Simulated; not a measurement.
# MgSnLi2, a composed functional: a self-consistent calculation at fixed positions

Program: an electronic-structure code (development build), plane waves with its own PAW datasets. The cell is a known structure type with other elements put in, at an estimated volume. It was generated, and needn't be a real material.

## Input

Lengths are in Å, energies in eV and positions fractional. Keys for the starting density, mixing and convergence are left out.

```yaml
crystal:
  lattice:
    - [0.0, 3.311498, 3.311498]
    - [3.311498, 0.0, 3.311498]
    - [3.311498, 3.311498, 0.0]
  atoms:
    - { symbol: Mg, position: [0.0, 0.0, 0.0] }
    - { symbol: Sn, position: [0.5, 0.5, 0.5] }
    - { symbol: Li, position: [0.25, 0.25, 0.25] }
    - { symbol: Li, position: [0.75, 0.75, 0.75] }
kpoints:
  mp_grid: { grid: [5, 5, 5], shift: [0.0, 0.0, 0.0] }
magnetization:
  spin_polarized: false
scf:
  occupations: { method: fermi_dirac }
  lower_state_search: "off"
hamiltonian:
  pseudopotentials: { kind: paw }
  xc: { exchange: r2scan, correlation: pbesol }
basis:
  ecutwfc: 500
```

## Result

- Free energy: -8388.5755 eV per cell, -2097.1439 eV per atom (its zero depends on the PAW datasets)
- Energy extrapolated to zero smearing: -8388.5604 eV per cell
- Valence electrons: 30
- k-points at the start of the run: 10
- Spin: not polarised

Electrons near each atom are the smooth valence density's integral over a sphere (radii in Å: Mg 1.40, Sn 1.40, Li 1.40). The spheres may overlap, only waves up to 11 Å⁻¹ are summed, and the values aren't ionic charges.

| Atom | Electrons |
|---|---|
| Mg 1 | 8.76 |
| Sn 2 | 12.33 |
| Li 3 | 2.77 |
| Li 4 | 2.77 |

Long-wave Fourier components of the smooth valence density, as its integral over the cell times exp(-iG·r), in electrons:

| h k l | d, Å | Re | Im |
|---|---|---|---|
| 0 0 1 | 3.824 | -2.12 | 0.00 |
| 0 1 0 | 3.824 | -2.12 | 0.00 |
| 1 0 0 | 3.824 | -2.12 | 0.00 |
| 1 1 1 | 3.824 | -2.12 | 0.00 |
| 0 1 1 | 3.312 | 12.3 | 0.00 |
| 1 0 1 | 3.312 | 12.3 | 0.00 |
| 1 1 0 | 3.312 | 12.3 | 0.00 |
| 1 2 1 | 2.342 | 15.7 | 0.00 |
| 2 1 1 | 2.342 | 15.7 | 0.00 |
| 0 1 -1 | 2.342 | 15.7 | 0.00 |
| 1 0 -1 | 2.342 | 15.7 | 0.00 |
| 1 1 2 | 2.342 | 15.7 | 0.00 |
| 1 -1 0 | 2.342 | 15.7 | 0.00 |
| 0 1 2 | 1.997 | 0.64 | 0.00 |

This state isn't known to be the ground state.
